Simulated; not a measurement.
# Cl6Sc2Rh2, r2SCAN: a self-consistent calculation at fixed positions

Program: an electronic-structure code (development build), plane waves with its own PAW datasets. The cell is a known structure type with other elements put in, at an estimated volume. It was generated, and needn't be a real material.

## Input

Lengths are in Å, energies in eV and positions fractional. Keys for the starting density, mixing and convergence are left out.

```yaml
crystal:
  lattice:
    - [6.837202, 0.0, 0.0]
    - [-3.418601, 5.921193, 0.0]
    - [0.0, 0.0, 5.62325]
  atoms:
    - { symbol: Cl, position: [0.1611, 0.8389, 0.25] }
    - { symbol: Cl, position: [0.3222, 0.1611, 0.75] }
    - { symbol: Cl, position: [0.1611, 0.3222, 0.25] }
    - { symbol: Cl, position: [0.8389, 0.1611, 0.75] }
    - { symbol: Cl, position: [0.6778, 0.8389, 0.25] }
    - { symbol: Cl, position: [0.8389, 0.6778, 0.75] }
    - { symbol: Sc, position: [0.0, 0.0, 0.0] }
    - { symbol: Sc, position: [0.0, 0.0, 0.5] }
    - { symbol: Rh, position: [0.3333, 0.6667, 0.75] }
    - { symbol: Rh, position: [0.6666, 0.3333, 0.25] }
kpoints:
  mp_grid: { grid: [3, 3, 3], shift: [0.0, 0.0, 0.5] }
magnetization:
  spin_polarized: false
scf:
  occupations: { method: fermi_dirac }
  lower_state_search: "off"
hamiltonian:
  pseudopotentials: { kind: paw }
  xc: r2scan
basis:
  ecutwfc: 500
```

## Result

- Free energy: -23620.0565 eV per cell, -2362.0057 eV per atom (its zero depends on the PAW datasets)
- Energy extrapolated to zero smearing: -23619.7016 eV per cell
- Valence electrons: 98
- k-points at the start of the run: 8
- Spin: not polarised

Electrons near each atom are the smooth valence density's integral over a sphere (radii in Å: Cl 1.28, Sc 1.40, Rh 1.40). The spheres may overlap, only waves up to 11 Å⁻¹ are summed, and the values aren't ionic charges.

| Atom | Electrons |
|---|---|
| Cl 1 | 6.34 |
| Cl 2 | 6.34 |
| Cl 3 | 6.34 |
| Cl 4 | 6.34 |
| Cl 5 | 6.34 |
| Cl 6 | 6.34 |
| Sc 7 | 10.14 |
| Sc 8 | 10.14 |
| Rh 9 | 15.73 |
| Rh 10 | 15.73 |

Long-wave Fourier components of the smooth valence density, as its integral over the cell times exp(-iG·r), in electrons:

| h k l | d, Å | Re | Im |
|---|---|---|---|
| 0 1 0 | 5.921 | 10.7 | 0.00 |
| 1 0 0 | 5.921 | 10.7 | 0.00 |
| 1 -1 0 | 5.921 | 10.7 | 0.00 |
| 0 1 1 | 4.077 | -15.0 | 0.00 |
| 0 1 -1 | 4.077 | 15.0 | 0.00 |
| 1 0 1 | 4.077 | 15.0 | 0.01 |
| 1 0 -1 | 4.077 | -15.0 | -0.01 |
| 1 -1 1 | 4.077 | -15.0 | -0.01 |
| 1 -1 -1 | 4.077 | 15.0 | 0.01 |
| 1 1 0 | 3.419 | 29.6 | 0.01 |
| 1 -2 0 | 3.419 | 29.6 | 0.01 |
| 2 -1 0 | 3.419 | 29.6 | 0.01 |
| 0 2 0 | 2.961 | -8.36 | 0.00 |
| 2 0 0 | 2.961 | -8.35 | -0.01 |

This state isn't known to be the ground state.
